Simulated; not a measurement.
# Hg2Sr2Sn2, a composed functional: a self-consistent calculation at fixed positions

Program: an electronic-structure code (development build), plane waves with its own PAW datasets. The cell is a known structure type with other elements put in, at an estimated volume. It was generated, and needn't be a real material.

## Input

Lengths are in Å, energies in eV and positions fractional. Keys for the starting density, mixing and convergence are left out.

```yaml
crystal:
  lattice:
    - [4.684648, 0.0, 0.0]
    - [-2.342324, 4.057029, 0.0]
    - [0.0, 0.0, 9.366406]
  atoms:
    - { symbol: Hg, position: [0.3333, 0.6667, 0.25] }
    - { symbol: Hg, position: [0.6666, 0.3333, 0.75] }
    - { symbol: Sr, position: [0.0, 0.0, 0.0] }
    - { symbol: Sr, position: [0.0, 0.0, 0.5] }
    - { symbol: Sn, position: [0.3333, 0.6667, 0.75] }
    - { symbol: Sn, position: [0.6666, 0.3333, 0.25] }
kpoints:
  mp_grid: { grid: [3, 3, 1], shift: [0, 0, 0] }
magnetization:
  spin_polarized: false
scf:
  occupations: { method: fermi_dirac }
hamiltonian:
  pseudopotentials: { kind: paw }
  xc:
    exchange: pbe
    correlation: pbe
    exx: [{ coeff: 0.399, omega: 0.7 }, { coeff: 0.084 }]
basis:
  ecutwfc: 420
```

## Result

The hybrid ran on the mesh above. Its free energy and density were then corrected to a 5×5×2 mesh, by adding the change that a PBE run showed between the two meshes.

- Free energy: -46794.5626 eV per cell, -7799.0938 eV per atom (its zero depends on the PAW datasets)
- Valence electrons: 88
- k-points at the start of the run: 4
- Spin: not polarised

Electrons near each atom are the smooth valence density's integral over a sphere (radii in Å: Hg 1.40, Sr 1.40, Sn 1.40). The spheres may overlap, only waves up to 11 Å⁻¹ are summed, and the values aren't ionic charges.

| Atom | Electrons |
|---|---|
| Hg 1 | 18.76 |
| Hg 2 | 18.76 |
| Sr 3 | 7.98 |
| Sr 4 | 7.98 |
| Sn 5 | 12.40 |
| Sn 6 | 12.40 |

Long-wave Fourier components of the smooth valence density, as the integral over the cell of the density times exp(-iG·r), in electrons:

| h k l | d, Å | Re | Im |
|---|---|---|---|
| 0 0 2 | 4.683 | -40.7 | 0.00 |
| 0 1 0 | 4.057 | -13.2 | 0.00 |
| 1 0 0 | 4.057 | -13.2 | -0.01 |
| 1 -1 0 | 4.057 | -13.2 | -0.01 |
| 0 1 1 | 3.723 | 8.48 | 0.00 |
| 0 1 -1 | 3.723 | -8.48 | 0.00 |
| 1 0 1 | 3.723 | -8.48 | 0.00 |
| 1 0 -1 | 3.723 | 8.48 | 0.00 |
| 1 -1 1 | 3.723 | 8.48 | 0.00 |
| 1 -1 -1 | 3.723 | -8.48 | 0.00 |
| 0 1 2 | 3.066 | 30.4 | 0.00 |
| 0 1 -2 | 3.066 | 30.4 | 0.00 |
| 1 0 2 | 3.066 | 30.4 | 0.01 |
| 1 0 -2 | 3.066 | 30.4 | 0.01 |

This state isn't known to be the ground state.
